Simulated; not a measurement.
# I2O2S2, r2SCAN with spin-orbit coupling: a self-consistent calculation at fixed positions

Program: an electronic-structure code (development build), plane waves with its own PAW datasets. The cell is a known structure type with other elements put in, then strained and with its atoms displaced. It was generated, and needn't be a real material.

## Input

Lengths are in Å, energies in eV and positions fractional. Keys for the starting density, mixing and convergence are left out.

```yaml
crystal:
  lattice:
    - [4.251862, 0.002582, -0.002445]
    - [0.002582, 4.246989, -0.007729]
    - [-0.004253, -0.013445, 7.405621]
  atoms:
    - { symbol: I, position: [0.969716, 0.502083, 0.209954] }
    - { symbol: I, position: [0.468217, 0.025259, 0.800897] }
    - { symbol: O, position: [0.03153, 0.025173, 0.00714] }
    - { symbol: O, position: [0.474717, 0.471109, 0.01131] }
    - { symbol: S, position: [0.007218, 0.517356, 0.63599] }
    - { symbol: S, position: [0.510718, 0.007889, 0.367235] }
kpoints:
  mp_grid: { grid: [4, 4, 3], shift: [0.5, 0.5, 0.0] }
magnetization:
  noncollinear: true
  spin_orbit: true
scf:
  occupations: { method: fermi_dirac }
hamiltonian:
  pseudopotentials: { kind: paw_fr }
  xc: r2scan
basis:
  ecutwfc: 500
```

## Result

- Free energy: -17968.3928 eV per cell, -2994.7321 eV per atom (its zero depends on the PAW datasets)
- Energy extrapolated to zero smearing: -17968.3049 eV per cell
- Valence electrons: 58
- k-points at the start of the run: 24
- Spin: spinor wavefunctions, with every site's spin moment under 0.01 μB

Electrons near each atom are the smooth valence density's integral over a sphere (radii in Å: I 1.40, O 0.95, S 1.32). The spheres may overlap, only waves up to 11 Å⁻¹ are summed, and the values aren't ionic charges.

| Atom | Electrons |
|---|---|
| I 1 | 14.58 |
| I 2 | 14.60 |
| O 3 | 5.36 |
| O 4 | 5.35 |
| S 5 | 4.88 |
| S 6 | 4.88 |

Long-wave Fourier components of the smooth valence density, as its integral over the cell times exp(-iG·r), in electrons:

| h k l | d, Å | Re | Im |
|---|---|---|---|
| 0 0 1 | 7.406 | 13.1 | -0.88 |
| 1 0 0 | 4.252 | -0.01 | -1.86 |
| 0 1 0 | 4.247 | -0.12 | -3.32 |
| 0 0 2 | 3.703 | -10.4 | 0.20 |
| 0 1 -1 | 3.690 | -0.69 | -19.3 |
| 1 0 -1 | 3.689 | -5.17 | 14.5 |
| 1 0 1 | 3.686 | 3.73 | -18.4 |
| 0 1 1 | 3.678 | 2.04 | 14.7 |
| 1 1 0 | 3.007 | -16.4 | -1.53 |
| 1 -1 0 | 3.003 | -15.3 | -5.87 |
| 0 1 -2 | 2.796 | -0.18 | -14.8 |
| 1 0 -2 | 2.794 | -2.21 | 12.4 |
| 1 0 2 | 2.791 | 0.66 | -15.4 |
| 1 1 -1 | 2.789 | 6.80 | -0.59 |

A later search on this cell and these settings reached a lower state, so the state above isn't the ground state.
